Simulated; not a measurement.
# RbNbO3, r2SCAN: a self-consistent calculation at fixed positions

Program: an electronic-structure code (development build), plane waves with its own PAW datasets. The cell matches entry 1568982 of the Crystallography Open Database, at 1.005 times its volume per atom.

## Input

Lengths are in Å, energies in eV and positions fractional. Keys for the starting density, mixing and convergence are left out.

```yaml
crystal:
  lattice:
    - [4.015264, 0.0, 0.0]
    - [0.0, 4.015264, 0.0]
    - [0.0, 0.0, 4.322222]
  atoms:
    - { symbol: Rb, position: [0.0, 0.0, 0.0] }
    - { symbol: Nb, position: [0.5, 0.5, 0.5251] }
    - { symbol: O, position: [0.5, 0.5, 0.9509] }
    - { symbol: O, position: [0.5, 0.0, 0.4742] }
    - { symbol: O, position: [0.0, 0.5, 0.4742] }
kpoints:
  mp_grid: { grid: [5, 5, 4], shift: [0.5, 0.5, 0.0] }
magnetization:
  spin_polarized: false
scf:
  occupations: { method: cold, width: 0.0548 }
  lower_state_search: "off"
hamiltonian:
  pseudopotentials: { kind: paw }
  xc: r2scan
basis:
  ecutwfc: 500
```

## Result

- Free energy: -9553.0506 eV per cell, -1910.6101 eV per atom (its zero depends on the PAW datasets)
- Energy extrapolated to zero smearing: -9553.0506 eV per cell
- Valence electrons: 40
- k-points at the start of the run: 18
- Spin: not polarised

Electrons near each atom are the smooth valence density's integral over a sphere (radii in Å: Rb 1.40, Nb 1.40, O 0.95). The spheres may overlap, only waves up to 11 Å⁻¹ are summed, and the values aren't ionic charges.

| Atom | Electrons |
|---|---|
| Rb 1 | 7.56 |
| Nb 2 | 11.83 |
| O 3 | 5.75 |
| O 4 | 5.76 |
| O 5 | 5.76 |

Long-wave Fourier components of the smooth valence density, as the integral over the cell of the density times exp(-iG·r), in electrons:

| h k l | d, Å | Re | Im |
|---|---|---|---|
| 0 0 1 | 4.322 | -8.25 | 1.34 |
| 0 1 0 | 4.015 | -7.95 | 0.00 |
| 1 0 0 | 4.015 | -7.95 | 0.00 |
| 0 1 1 | 2.942 | 6.16 | -2.43 |
| 0 1 -1 | 2.942 | 6.16 | 2.43 |
| 1 0 1 | 2.942 | 6.16 | -2.43 |
| 1 0 -1 | 2.942 | 6.16 | 2.43 |
| 1 1 0 | 2.839 | 5.66 | 0.00 |
| 1 -1 0 | 2.839 | 5.66 | 0.00 |
| 1 1 1 | 2.373 | 8.90 | 3.17 |
| 1 1 -1 | 2.373 | 8.90 | -3.17 |
| 1 -1 1 | 2.373 | 8.90 | 3.17 |
| 1 -1 -1 | 2.373 | 8.90 | -3.17 |
| 0 0 2 | 2.161 | 15.5 | 2.83 |

This state isn't known to be the ground state.
